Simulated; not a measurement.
# LuPb2, a composed functional: a self-consistent calculation at fixed positions

Program: an electronic-structure code (development build), plane waves with its own PAW datasets. The cell matches entry 1522501 of the Crystallography Open Database, at 0.987 times its volume per atom.

## Input

Lengths are in Å, energies in eV and positions fractional. Keys for the starting density, mixing and convergence are left out.

```yaml
crystal:
  lattice:
    - [0.0, 3.689464, 0.0]
    - [3.689464, 0.0, 0.0]
    - [1.844732, 1.844732, -6.530553]
  atoms:
    - { symbol: Lu, position: [0.0, 0.0, 0.0] }
    - { symbol: Pb, position: [0.333, 0.333, 0.334] }
    - { symbol: Pb, position: [0.667, 0.667, 0.666] }
kpoints:
  mp_grid: { grid: [5, 5, 3], shift: [0.0, 0.0, 0.5] }
magnetization:
  spin_polarized: false
scf:
  occupations: { method: fermi_dirac }
  lower_state_search: "off"
hamiltonian:
  pseudopotentials: { kind: paw }
  xc: { exchange: r2scan, correlation: pbesol }
basis:
  ecutwfc: 500
```

## Result

- Free energy: -38626.6174 eV per cell, -12875.5391 eV per atom (its zero depends on the PAW datasets)
- Energy extrapolated to zero smearing: -38626.5839 eV per cell
- Valence electrons: 53
- k-points at the start of the run: 24
- Spin: not polarised

Electrons near each atom are the smooth valence density's integral over a sphere (radii in Å: Lu 1.40, Pb 1.40). The spheres may overlap, only waves up to 11 Å⁻¹ are summed, and the values aren't ionic charges.

| Atom | Electrons |
|---|---|
| Lu 1 | 22.72 |
| Pb 2 | 12.02 |
| Pb 3 | 12.02 |

Long-wave Fourier components of the smooth valence density, as its integral over the cell times exp(-iG·r), in electrons:

| h k l | d, Å | Re | Im |
|---|---|---|---|
| 0 0 1 | 6.531 | 10.5 | 0.00 |
| 0 1 0 | 3.550 | 9.90 | 0.00 |
| 0 1 1 | 3.550 | 9.89 | 0.00 |
| 1 0 0 | 3.550 | 9.90 | 0.00 |
| 1 0 1 | 3.550 | 9.89 | 0.00 |
| 0 0 2 | 3.265 | 9.97 | 0.00 |
| 0 1 2 | 2.815 | 30.4 | 0.00 |
| 0 1 -1 | 2.815 | 30.4 | 0.00 |
| 1 0 2 | 2.815 | 30.4 | 0.00 |
| 1 0 -1 | 2.815 | 30.4 | 0.00 |
| 1 1 1 | 2.609 | 28.3 | 0.00 |
| 1 -1 0 | 2.609 | 28.3 | 0.00 |
| 1 1 0 | 2.423 | 9.00 | 0.00 |
| 1 1 2 | 2.423 | 9.00 | 0.00 |

This state isn't known to be the ground state.
